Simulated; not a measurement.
# Fe4O4Cl4, PBE +U: a self-consistent calculation at fixed positions

Program: an electronic-structure code (development build), plane waves with its own PAW datasets. The cell matches entry 9009191 of the Crystallography Open Database, at 1.044 times its volume per atom.

## Input

Lengths are in Å, energies in eV and positions fractional. Keys for the starting density, mixing and convergence are left out.

```yaml
crystal:
  lattice:
    - [3.80455048, 3.34800442, 0.0]
    - [3.80455048, -3.34800442, 0.0]
    - [0.0, 0.0, 7.76128298]
  atoms:
    - { symbol: Fe, position: [0.25, 0.75, 0.097], spin: 4.0 }
    - { symbol: Fe, position: [0.75, 0.25, 0.097], spin: -4.0 }
    - { symbol: Fe, position: [0.25, 0.25, 0.903], spin: 4.0 }
    - { symbol: Fe, position: [0.75, 0.75, 0.903], spin: -4.0 }
    - { symbol: O, position: [0.0, 0.0, 0.917] }
    - { symbol: O, position: [0.5, 0.5, 0.917] }
    - { symbol: O, position: [0.0, 0.5, 0.083] }
    - { symbol: O, position: [0.5, 0.0, 0.083] }
    - { symbol: Cl, position: [0.0, 0.0, 0.305] }
    - { symbol: Cl, position: [0.5, 0.5, 0.305] }
    - { symbol: Cl, position: [0.0, 0.5, 0.695] }
    - { symbol: Cl, position: [0.5, 0.0, 0.695] }
kpoints:
  mp_grid: { grid: [4, 4, 3], shift: [0.0, 0.0, 0.5] }
magnetization:
  spin_polarized: true
scf:
  occupations: { method: methfessel_paxton, width: 0.0197 }
hamiltonian:
  pseudopotentials: { kind: paw }
  xc: pbe
  hubbard: { projectors: atomic, sites: [{ species: Fe, l: d, u_eff: 1.67 }] }
basis:
  ecutwfc: 420
```

## Result

- Free energy: -24507.2844 eV per cell, -2042.2737 eV per atom (its zero depends on the PAW datasets)
- Energy extrapolated to zero smearing: -24507.2844 eV per cell
- Valence electrons: 116
- k-points at the start of the run: 20
- Spin: collinear
- Total spin moment of the cell: about 0.0 μB

Electrons near each atom are the smooth valence density's integral over a sphere (radii in Å: Fe 1.40, O 0.95, Cl 1.28). The spheres may overlap, only waves up to 11 Å⁻¹ are summed, and the values aren't ionic charges. The spin moments are the program's own, from other spheres that don't overlap.

| Atom | Electrons | Spin moment, μB |
|---|---|---|
| Fe 1 | 15.84 | 3.54 |
| Fe 2 | 15.84 | -3.54 |
| Fe 3 | 15.84 | 3.54 |
| Fe 4 | 15.84 | -3.54 |
| O 5 | 5.71 | 0.00 |
| O 6 | 5.71 | 0.00 |
| O 7 | 5.71 | 0.00 |
| O 8 | 5.71 | 0.00 |
| Cl 9 | 6.26 | 0.00 |
| Cl 10 | 6.26 | 0.00 |
| Cl 11 | 6.26 | 0.00 |
| Cl 12 | 6.26 | 0.00 |

Long-wave Fourier components of the smooth valence density, as its integral over the cell times exp(-iG·r), in electrons:

| h k l | d, Å | Re | Im |
|---|---|---|---|
| 0 0 1 | 7.761 | 60.2 | 0.00 |
| 0 0 2 | 3.881 | 13.1 | 0.00 |
| 1 1 1 | 3.416 | 0.00 | -33.1 |
| 1 1 -1 | 3.416 | 0.00 | 33.1 |
| 1 -1 1 | 3.074 | 0.00 | 21.2 |
| 1 -1 -1 | 3.074 | 0.00 | -21.2 |
| 1 1 2 | 2.717 | 0.00 | -18.0 |
| 1 1 -2 | 2.717 | 0.00 | 18.0 |
| 0 0 3 | 2.587 | -1.06 | 0.00 |
| 1 -1 2 | 2.535 | 0.00 | 58.2 |
| 1 -1 -2 | 2.535 | 0.00 | -58.2 |
| 0 2 0 | 2.513 | -14.2 | 0.00 |
| 2 0 0 | 2.513 | -14.2 | 0.00 |
| 0 2 1 | 2.391 | -21.9 | 0.00 |

This state isn't known to be the ground state.
